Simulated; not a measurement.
# O8RbCr4, PBE +U: a self-consistent calculation at fixed positions

Program: an electronic-structure code (development build), plane waves with its own PAW datasets. The cell matches entry 1525024 of the Crystallography Open Database, at 0.985 times its volume per atom.

## Input

Lengths are in Å, energies in eV and positions fractional. Keys for the starting density, mixing and convergence are left out.

```yaml
crystal:
  lattice:
    - [6.95412345, 1.46732453, 0.0]
    - [6.95412345, -1.46732453, 0.0]
    - [6.90976549, 0.0, -6.90976549]
  atoms:
    - { symbol: O, position: [0.162, 0.162, 0.377], spin: 0.0 }
    - { symbol: O, position: [0.838, 0.838, 0.623], spin: 0.0 }
    - { symbol: O, position: [0.153, 0.153, 0.642], spin: 0.0 }
    - { symbol: O, position: [0.847, 0.847, 0.358], spin: 0.0 }
    - { symbol: Rb, position: [0.5, 0.5, 0.0], spin: 0.0 }
    - { symbol: O, position: [0.54, 0.54, 0.299], spin: 0.0 }
    - { symbol: O, position: [0.46, 0.46, 0.701], spin: 0.0 }
    - { symbol: Cr, position: [0.163, 0.163, 0.184], spin: 3.0 }
    - { symbol: Cr, position: [0.837, 0.837, 0.816], spin: 3.0 }
    - { symbol: O, position: [0.205, 0.205, 0.949], spin: 0.0 }
    - { symbol: O, position: [0.795, 0.795, 0.051], spin: 0.0 }
    - { symbol: Cr, position: [0.347, 0.347, 0.489], spin: -3.0 }
    - { symbol: Cr, position: [0.653, 0.653, 0.511], spin: -3.0 }
kpoints:
  mp_grid: { grid: [6, 6, 3], shift: [0.5, 0.5, 0.0] }
magnetization:
  spin_polarized: true
scf:
  occupations: { method: gaussian, width: 0.0934 }
hamiltonian:
  pseudopotentials: { kind: paw }
  xc: pbe
  hubbard:
    projectors: all-electron-ortho-atomic
    sites: [{ species: Cr, l: d, u_eff: 3.57 }]
basis:
  ecutwfc: 420
```

## Result

- Free energy: -21312.2609 eV per cell, -1639.4047 eV per atom (its zero depends on the PAW datasets)
- Energy extrapolated to zero smearing: -21312.2547 eV per cell
- Valence electrons: 113
- k-points at the start of the run: 33
- Spin: collinear
- Total spin moment of the cell: about -9.0 μB

Electrons near each atom are the smooth valence density's integral over a sphere (radii in Å: O 0.95, Rb 1.40, Cr 1.40). The spheres may overlap, only waves up to 11 Å⁻¹ are summed, and the values aren't ionic charges. The spin moments are the program's own, from other spheres that don't overlap.

| Atom | Electrons | Spin moment, μB |
|---|---|---|
| O 1 | 5.75 | 0.24 |
| O 2 | 5.75 | 0.24 |
| O 3 | 5.75 | 0.08 |
| O 4 | 5.75 | 0.08 |
| Rb 5 | 7.53 | 0.00 |
| O 6 | 5.75 | 0.23 |
| O 7 | 5.75 | 0.23 |
| Cr 8 | 14.61 | -2.04 |
| Cr 9 | 14.61 | -2.04 |
| O 10 | 5.75 | 0.08 |
| O 11 | 5.75 | 0.08 |
| Cr 12 | 14.55 | -2.10 |
| Cr 13 | 14.55 | -2.10 |

Long-wave Fourier components of the smooth valence density, as the integral over the cell of the density times exp(-iG·r), in electrons:

| h k l | d, Å | Re | Im |
|---|---|---|---|
| 1 1 1 | 6.954 | -15.5 | 0.00 |
| 0 0 1 | 6.910 | -15.5 | 0.00 |
| 1 1 0 | 4.917 | -20.5 | 0.00 |
| 1 1 2 | 4.886 | -20.7 | 0.00 |
| 2 2 2 | 3.477 | 9.87 | 0.00 |
| 0 0 2 | 3.455 | 9.32 | 0.00 |
| 2 2 1 | 3.114 | 28.6 | 0.00 |
| 1 1 -1 | 3.102 | 18.1 | 0.00 |
| 2 2 3 | 3.098 | 17.9 | 0.00 |
| 1 1 3 | 3.086 | 28.6 | 0.00 |
| 0 1 0 | 2.812 | -1.18 | 0.00 |
| 1 0 0 | 2.812 | -1.18 | 0.00 |
| 0 1 1 | 2.811 | -1.26 | 0.00 |
| 1 0 1 | 2.811 | -1.26 | 0.00 |

This state isn't known to be the ground state.
